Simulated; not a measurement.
# Si4Cu4Tb3, PBE: a self-consistent calculation at fixed positions

Program: an electronic-structure code (development build), plane waves with its own PAW datasets. The cell is strained, with displaced atoms. It was generated, and needn't be a real material.

## Input

Lengths are in Å, energies in eV and positions fractional. Keys for the starting density, mixing and convergence are left out.

```yaml
crystal:
  lattice:
    - [0.003015, -0.004358, 4.199589]
    - [-0.001802, -6.641053, 0.0069]
    - [6.944138, 3.324595, -2.09824]
  atoms:
    - { symbol: Si, position: [0.18782, 0.712955, 0.408964] }
    - { symbol: Si, position: [0.81444, 0.254234, 0.558974] }
    - { symbol: Cu, position: [0.322378, 0.160448, 0.661964] }
    - { symbol: Cu, position: [0.685992, 0.838669, 0.338241] }
    - { symbol: Cu, position: [0.351302, 0.527917, 0.672516] }
    - { symbol: Cu, position: [0.671739, 0.502322, 0.340439] }
    - { symbol: Si, position: [0.502786, 0.855749, 0.002499] }
    - { symbol: Si, position: [0.514605, 0.184014, 0.016766] }
    - { symbol: Tb, position: [0.092301, 0.145854, 0.238637] }
    - { symbol: Tb, position: [0.881619, 0.855401, 0.761905] }
    - { symbol: Tb, position: [0.99401, 0.517335, 0.025166] }
kpoints:
  mp_grid: { grid: [5, 3, 3], shift: [0.5, 0.5, 0.0] }
magnetization:
  spin_polarized: false
scf:
  occupations: { method: fermi_dirac }
  lower_state_search: "off"
hamiltonian:
  pseudopotentials: { kind: paw }
  xc: pbe
basis:
  ecutwfc: 420
```

## Result

- Free energy: -58864.2212 eV per cell, -5351.2928 eV per atom (its zero depends on the PAW datasets)
- Energy extrapolated to zero smearing: -58863.0037 eV per cell
- Valence electrons: 149
- k-points at the start of the run: 23
- Spin: not polarised

Electrons near each atom are the smooth valence density's integral over a sphere (radii in Å: Si 1.40, Cu 1.40, Tb 1.40). The spheres may overlap, only waves up to 11 Å⁻¹ are summed, and the values aren't ionic charges.

| Atom | Electrons |
|---|---|
| Si 1 | 3.50 |
| Si 2 | 3.36 |
| Cu 3 | 18.63 |
| Cu 4 | 18.82 |
| Cu 5 | 18.57 |
| Cu 6 | 18.80 |
| Si 7 | 3.74 |
| Si 8 | 3.72 |
| Tb 9 | 17.03 |
| Tb 10 | 16.96 |
| Tb 11 | 16.89 |

Long-wave Fourier components of the smooth valence density, as its integral over the cell times exp(-iG·r), in electrons:

| h k l | d, Å | Re | Im |
|---|---|---|---|
| 0 0 1 | 6.945 | -16.9 | -2.92 |
| 0 1 -1 | 5.993 | -2.83 | -2.30 |
| 0 1 0 | 5.990 | -10.2 | 4.62 |
| 1 0 0 | 4.021 | 2.89 | 4.17 |
| 1 0 -1 | 4.018 | -4.23 | 5.27 |
| 0 1 -2 | 3.799 | 8.37 | -3.21 |
| 0 1 1 | 3.797 | -1.77 | 1.98 |
| 1 1 -1 | 3.553 | 32.7 | -0.65 |
| 1 -1 0 | 3.546 | 39.0 | 0.35 |
| 0 0 2 | 3.472 | -37.4 | -2.70 |
| 0 2 -1 | 3.321 | 2.41 | 2.45 |
| 1 1 0 | 3.164 | -23.1 | -0.97 |
| 1 1 -2 | 3.162 | -20.1 | -0.65 |
| 1 -1 1 | 3.160 | -21.4 | 0.98 |

This state isn't known to be the ground state.
